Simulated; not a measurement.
# RuN, PBEsol with spin-orbit coupling: a self-consistent calculation at fixed positions

Program: an electronic-structure code (development build), plane waves with its own PAW datasets. The cell is a known structure type with other elements put in, at an estimated volume. It was generated, and needn't be a real material.

## Input

Lengths are in Å, energies in eV and positions fractional. Keys for the starting density, mixing and convergence are left out.

```yaml
crystal:
  lattice:
    - [0.0, 1.96081691, 1.96081691]
    - [1.96081691, 0.0, 1.96081691]
    - [1.96081691, 1.96081691, 0.0]
  atoms:
    - { symbol: Ru, position: [0.5, 0.5, 0.5], spin: 2, spin_axis: [0.70711, 0.70711, 0.0] }
    - { symbol: "N", position: [0.0, 0.0, 0.0] }
kpoints:
  mp_grid: { grid: [8, 8, 8], shift: [0.0, 0.0, 0.0] }
magnetization:
  noncollinear: true
  spin_orbit: true
scf:
  occupations: { method: fermi_dirac }
hamiltonian:
  pseudopotentials: { kind: paw_fr }
  xc: pbesol
basis:
  ecutwfc: 420
```

## Result

- Free energy: -6193.4751 eV per cell, -3096.7375 eV per atom (its zero depends on the PAW datasets)
- Energy extrapolated to zero smearing: -6193.4411 eV per cell
- Valence electrons: 21
- k-points at the start of the run: 95
- Spin: spinor wavefunctions, with every site's spin moment under 0.01 μB

Electrons near each atom are the smooth valence density's integral over a sphere (radii in Å: Ru 1.40, N 1.02). The spheres may overlap, only waves up to 11 Å⁻¹ are summed, and the values aren't ionic charges.

| Atom | Electrons |
|---|---|
| Ru 1 | 16.87 |
| N 2 | 5.56 |

Long-wave Fourier components of the smooth valence density, as its integral over the cell times exp(-iG·r), in electrons:

| h k l | d, Å | Re | Im |
|---|---|---|---|
| 1 1 1 | 2.264 | -4.53 | 0.00 |
| 0 0 1 | 2.264 | -4.53 | 0.00 |
| 0 1 0 | 2.264 | -4.53 | 0.00 |
| 1 0 0 | 2.264 | -4.53 | 0.00 |
| 0 1 1 | 1.961 | 7.63 | 0.00 |
| 1 0 1 | 1.961 | 7.63 | 0.00 |
| 1 1 0 | 1.961 | 7.63 | 0.00 |
| 1 1 2 | 1.387 | 3.31 | 0.00 |
| 1 -1 0 | 1.387 | 3.31 | 0.00 |
| 0 1 -1 | 1.387 | 3.31 | 0.00 |
| 1 0 -1 | 1.387 | 3.31 | 0.00 |
| 1 2 1 | 1.387 | 3.31 | 0.00 |
| 2 1 1 | 1.387 | 3.31 | 0.00 |
| 0 1 2 | 1.182 | -0.84 | 0.00 |

This state isn't known to be the ground state.
